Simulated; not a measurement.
# Ti2V2O8, PBE +U: a self-consistent calculation at fixed positions

Program: an electronic-structure code (development build), plane waves with its own PAW datasets. The cell is a known structure type with other elements put in, at an estimated volume. It was generated, and needn't be a real material.

## Input

Lengths are in Å, energies in eV and positions fractional. Keys for the starting density, mixing and convergence are left out.

```yaml
crystal:
  lattice:
    - [4.62237696, 0.0, 0.0]
    - [0.0, 5.63635569, 0.0]
    - [-0.05213085, 0.0, 4.85633817]
  atoms:
    - { symbol: Ti, position: [0.0, 0.18258, 0.25], spin: 1.0 }
    - { symbol: Ti, position: [0.0, 0.81742, 0.75], spin: 1.0 }
    - { symbol: V, position: [0.5, 0.684, 0.25], spin: -2.0 }
    - { symbol: V, position: [0.5, 0.316, 0.75], spin: -2.0 }
    - { symbol: O, position: [0.2169, 0.1051, 0.9363], spin: 0.0 }
    - { symbol: O, position: [0.7831, 0.1051, 0.5637], spin: 0.0 }
    - { symbol: O, position: [0.7831, 0.8949, 0.0637], spin: 0.0 }
    - { symbol: O, position: [0.2169, 0.8949, 0.4363], spin: 0.0 }
    - { symbol: O, position: [0.2565, 0.3777, 0.3996], spin: 0.0 }
    - { symbol: O, position: [0.7435, 0.3777, 0.1004], spin: 0.0 }
    - { symbol: O, position: [0.7435, 0.6223, 0.6004], spin: 0.0 }
    - { symbol: O, position: [0.2565, 0.6223, 0.8996], spin: 0.0 }
kpoints:
  mp_grid: { grid: [4, 3, 4], shift: [0.5, 0.5, 0.5] }
magnetization:
  spin_polarized: true
scf:
  occupations: { method: cold, width: 0.1436 }
hamiltonian:
  pseudopotentials: { kind: paw }
  xc: pbe
  hubbard:
    projectors: all-electron-ortho-atomic
    sites:
      - { species: Ti, l: d, u: 2.21, j: 0.81 }
      - { species: V, l: d, u: 2.74, j: 0.6 }
basis:
  ecutwfc: 420
```

## Result

- Free energy: -15367.3223 eV per cell, -1280.6102 eV per atom (its zero depends on the PAW datasets)
- Energy extrapolated to zero smearing: -15367.3223 eV per cell
- Valence electrons: 98
- k-points at the start of the run: 16
- Spin: collinear
- Total spin moment of the cell: about -2.0 μB

Electrons near each atom are the smooth valence density's integral over a sphere (radii in Å: Ti 1.40, V 1.40, O 0.95). The spheres may overlap, only waves up to 11 Å⁻¹ are summed, and the values aren't ionic charges. The spin moments are the program's own, from other spheres that don't overlap.

| Atom | Electrons | Spin moment, μB |
|---|---|---|
| Ti 1 | 12.68 | -0.02 |
| Ti 2 | 12.68 | -0.02 |
| V 3 | 12.24 | -0.90 |
| V 4 | 12.24 | -0.90 |
| O 5 | 5.73 | 0.05 |
| O 6 | 5.73 | 0.05 |
| O 7 | 5.73 | 0.05 |
| O 8 | 5.73 | 0.05 |
| O 9 | 5.75 | 0.02 |
| O 10 | 5.75 | 0.02 |
| O 11 | 5.75 | 0.02 |
| O 12 | 5.75 | 0.02 |

Long-wave Fourier components of the smooth valence density, as the integral over the cell of the density times exp(-iG·r), in electrons:

| h k l | d, Å | Re | Im |
|---|---|---|---|
| 0 1 0 | 5.636 | 0.97 | 0.00 |
| 1 0 0 | 4.622 | 1.57 | 0.00 |
| 0 1 1 | 3.679 | -1.60 | 0.00 |
| 0 1 -1 | 3.679 | 1.60 | 0.00 |
| 1 1 0 | 3.574 | 17.6 | 0.00 |
| 1 -1 0 | 3.574 | 17.6 | 0.00 |
| 1 1 -1 | 2.890 | 26.1 | 0.00 |
| 1 -1 -1 | 2.890 | -26.1 | 0.00 |
| 1 1 1 | 2.867 | -25.6 | 0.00 |
| 1 -1 1 | 2.867 | 25.6 | 0.00 |
| 0 2 0 | 2.818 | -14.8 | 0.00 |
| 0 2 1 | 2.438 | -4.43 | 0.00 |
| 0 2 -1 | 2.438 | 4.43 | 0.00 |
| 0 0 2 | 2.428 | -10.5 | 0.00 |

This state isn't known to be the ground state.
